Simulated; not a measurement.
# ReKSe2, r2SCAN: a self-consistent calculation at fixed positions

Program: an electronic-structure code (development build), plane waves with its own PAW datasets. The cell is a known structure type with other elements put in, then strained and with its atoms displaced. It was generated, and needn't be a real material.

## Input

Lengths are in Å, energies in eV and positions fractional. Keys for the starting density, mixing and convergence are left out.

```yaml
crystal:
  lattice:
    - [4.018771, 0.073065, 0.012772]
    - [-1.94611, 3.461765, -0.002122]
    - [-1.965303, 1.138427, 7.304162]
  atoms:
    - { symbol: Re, position: [0.487383, 0.475429, 0.465254] }
    - { symbol: K, position: [0.955375, 0.017563, 0.981584] }
    - { symbol: Se, position: [0.156243, 0.797839, 0.689647] }
    - { symbol: Se, position: [0.844735, 0.22942, 0.28901] }
kpoints:
  mp_grid: { grid: [5, 5, 3], shift: [0.5, 0.5, 0.5] }
magnetization:
  spin_polarized: false
scf:
  occupations: { method: fermi_dirac }
  lower_state_search: "off"
hamiltonian:
  pseudopotentials: { kind: paw }
  xc: r2scan
basis:
  ecutwfc: 500
```

## Result

- Free energy: -23379.6503 eV per cell, -5844.9126 eV per atom (its zero depends on the PAW datasets)
- Energy extrapolated to zero smearing: -23379.5726 eV per cell
- Valence electrons: 56
- k-points at the start of the run: 38
- Spin: not polarised

Electrons near each atom are the smooth valence density's integral over a sphere (radii in Å: Re 1.40, K 1.40, Se 1.40). The spheres may overlap, only waves up to 11 Å⁻¹ are summed, and the values aren't ionic charges.

| Atom | Electrons |
|---|---|
| Re 1 | 13.27 |
| K 2 | 7.89 |
| Se 3 | 15.00 |
| Se 4 | 15.13 |

Long-wave Fourier components of the smooth valence density, as its integral over the cell times exp(-iG·r), in electrons:

| h k l | d, Å | Re | Im |
|---|---|---|---|
| 0 0 1 | 7.309 | -14.4 | -2.57 |
| 0 0 2 | 3.655 | -5.17 | 2.81 |
| 1 0 0 | 3.497 | 9.39 | 0.77 |
| 0 1 0 | 3.452 | 1.40 | -2.48 |
| 1 -1 -1 | 3.386 | -14.6 | 4.05 |
| 1 0 -1 | 3.361 | -7.86 | 1.20 |
| 0 1 1 | 3.333 | -9.20 | 3.83 |
| 1 -1 0 | 3.277 | -1.92 | 0.10 |
| 1 0 1 | 2.982 | 25.7 | 5.20 |
| 0 1 -1 | 2.945 | 31.2 | -4.45 |
| 1 -1 -2 | 2.902 | 32.6 | -4.23 |
| 1 0 -2 | 2.745 | -1.73 | 2.77 |
| 0 1 2 | 2.737 | 6.56 | -3.21 |
| 1 -1 1 | 2.707 | 14.8 | 3.88 |

This state isn't known to be the ground state.
